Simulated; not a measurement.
# Fe4O4Cl4, PBE +U: a self-consistent calculation at fixed positions

Program: an electronic-structure code (development build), plane waves with its own PAW datasets. The cell matches entry 9009191 of the Crystallography Open Database, at 1.009 times its volume per atom.

## Input

Lengths are in Å, energies in eV and positions fractional. Keys for the starting density, mixing and convergence are left out.

```yaml
crystal:
  lattice:
    - [3.76080138, 3.30950522, 0.0]
    - [3.76080138, -3.30950522, 0.0]
    - [0.0, 0.0, 7.67203482]
  atoms:
    - { symbol: Fe, position: [0.25, 0.75, 0.097], spin: 4.0 }
    - { symbol: Fe, position: [0.75, 0.25, 0.097], spin: 4.0 }
    - { symbol: Fe, position: [0.25, 0.25, 0.903], spin: -4.0 }
    - { symbol: Fe, position: [0.75, 0.75, 0.903], spin: -4.0 }
    - { symbol: O, position: [0.0, 0.0, 0.917] }
    - { symbol: O, position: [0.5, 0.5, 0.917] }
    - { symbol: O, position: [0.0, 0.5, 0.083] }
    - { symbol: O, position: [0.5, 0.0, 0.083] }
    - { symbol: Cl, position: [0.0, 0.0, 0.305] }
    - { symbol: Cl, position: [0.5, 0.5, 0.305] }
    - { symbol: Cl, position: [0.0, 0.5, 0.695] }
    - { symbol: Cl, position: [0.5, 0.0, 0.695] }
kpoints:
  mp_grid: { grid: [4, 4, 3], shift: [0.0, 0.0, 0.5] }
magnetization:
  spin_polarized: true
scf:
  occupations: { method: gaussian, width: 0.2799 }
hamiltonian:
  pseudopotentials: { kind: paw }
  xc: pbe
  hubbard:
    projectors: all-electron-ortho-atomic
    sites: [{ species: Fe, l: d, u: 3.11, j: 0.87 }]
basis:
  ecutwfc: 420
```

## Result

- Free energy: -24506.4133 eV per cell, -2042.2011 eV per atom (its zero depends on the PAW datasets)
- Energy extrapolated to zero smearing: -24506.4126 eV per cell
- Valence electrons: 116
- k-points at the start of the run: 26 (the crystal's symmetry wasn't imposed)
- Spin: collinear
- Total spin moment of the cell: about 0.0 μB

Electrons near each atom are the smooth valence density's integral over a sphere (radii in Å: Fe 1.40, O 0.95, Cl 1.28). The spheres may overlap, only waves up to 11 Å⁻¹ are summed, and the values aren't ionic charges. The spin moments are the program's own, from other spheres that don't overlap.

| Atom | Electrons | Spin moment, μB |
|---|---|---|
| Fe 1 | 16.00 | -3.57 |
| Fe 2 | 16.00 | 3.57 |
| Fe 3 | 16.00 | 3.57 |
| Fe 4 | 16.00 | -3.57 |
| O 5 | 5.75 | 0.00 |
| O 6 | 5.75 | 0.00 |
| O 7 | 5.75 | 0.00 |
| O 8 | 5.75 | 0.00 |
| Cl 9 | 6.29 | 0.00 |
| Cl 10 | 6.29 | 0.00 |
| Cl 11 | 6.29 | 0.00 |
| Cl 12 | 6.29 | 0.00 |

Long-wave Fourier components of the smooth valence density, as its integral over the cell times exp(-iG·r), in electrons:

| h k l | d, Å | Re | Im |
|---|---|---|---|
| 0 0 1 | 7.672 | 60.1 | 0.00 |
| 0 0 2 | 3.836 | 13.1 | 0.00 |
| 1 1 1 | 3.377 | 0.00 | -32.8 |
| 1 1 -1 | 3.377 | 0.00 | 32.8 |
| 1 -1 1 | 3.039 | 0.00 | 21.2 |
| 1 -1 -1 | 3.039 | 0.00 | -21.2 |
| 1 1 2 | 2.686 | 0.00 | -18.0 |
| 1 1 -2 | 2.686 | 0.00 | 18.0 |
| 0 0 3 | 2.557 | -1.18 | 0.00 |
| 1 -1 2 | 2.506 | 0.00 | 57.6 |
| 1 -1 -2 | 2.506 | 0.00 | -57.6 |
| 0 2 0 | 2.485 | -14.2 | 0.00 |
| 2 0 0 | 2.485 | -14.2 | 0.00 |
| 0 2 1 | 2.364 | -21.6 | 0.00 |

This state isn't known to be the ground state.
